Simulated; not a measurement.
# F6VHf, a composed functional: a self-consistent calculation at fixed positions

Program: an electronic-structure code (development build), plane waves with its own PAW datasets. The cell is a slab in vacuum. It was generated, and needn't be a real material.

## Input

Lengths are in Å, energies in eV and positions fractional. Keys for the starting density, mixing and convergence are left out.

```yaml
crystal:
  lattice:
    - [5.604932, 0.0, 0.0]
    - [0.115948, 5.649603, 0.0]
    - [0.0, 0.0, 14.436107]
  atoms:
    - { symbol: F, position: [0.862251, 0.142421, 0.068113] }
    - { symbol: F, position: [0.374186, 0.628475, 0.067951] }
    - { symbol: F, position: [0.623595, 0.423387, 0.206498] }
    - { symbol: F, position: [0.134852, 0.884402, 0.212548] }
    - { symbol: F, position: [0.619139, 0.900997, 0.204094] }
    - { symbol: F, position: [0.138258, 0.40805, 0.200397] }
    - { symbol: V, position: [0.869675, 0.130994, 0.198255] }
    - { symbol: Hf, position: [0.3489, 0.643153, 0.213657] }
kpoints:
  mp_grid: { grid: [3, 3, 1], shift: [0.0, 0.0, 0.0] }
magnetization:
  spin_polarized: false
scf:
  occupations: { method: fermi_dirac }
  lower_state_search: "off"
hamiltonian:
  pseudopotentials: { kind: paw }
  xc: { exchange: { slater: 0.56, pbe: 0.44 }, correlation: pbesol }
basis:
  ecutwfc: 420
```

## Result

- Free energy: -23206.2657 eV per cell, -2900.7832 eV per atom (its zero depends on the PAW datasets)
- Energy extrapolated to zero smearing: -23206.0440 eV per cell
- Valence electrons: 81
- k-points at the start of the run: 5
- Spin: not polarised

Electrons near each atom are the smooth valence density's integral over a sphere (radii in Å: F 0.96, V 1.40, Hf 1.40). The spheres may overlap, only waves up to 11 Å⁻¹ are summed, and the values aren't ionic charges.

| Atom | Electrons |
|---|---|
| F 1 | 6.60 |
| F 2 | 6.60 |
| F 3 | 6.73 |
| F 4 | 6.85 |
| F 5 | 6.72 |
| F 6 | 6.81 |
| V 7 | 12.37 |
| Hf 8 | 25.01 |

Long-wave Fourier components of the smooth valence density, as its integral over the cell times exp(-iG·r), in electrons:

| h k l | d, Å | Re | Im |
|---|---|---|---|
| 0 0 1 | 14.436 | 30.3 | -68.9 |
| 0 0 2 | 7.218 | -44.1 | -42.0 |
| 0 1 0 | 5.650 | -8.06 | 10.7 |
| 1 0 0 | 5.604 | -6.94 | -10.7 |
| 0 1 1 | 5.261 | 8.93 | 8.82 |
| 0 1 -1 | 5.261 | -12.5 | -6.32 |
| 1 0 1 | 5.224 | -11.8 | 5.21 |
| 1 0 -1 | 5.224 | 9.34 | -8.01 |
| 0 0 3 | 4.812 | -37.4 | 27.2 |
| 0 1 2 | 4.449 | 9.30 | -7.56 |
| 0 1 -2 | 4.449 | 3.64 | -13.4 |
| 1 0 2 | 4.426 | 2.86 | 12.3 |
| 1 0 -2 | 4.426 | 8.94 | 8.14 |
| 1 1 0 | 4.020 | 42.0 | 0.68 |

This state isn't known to be the ground state.
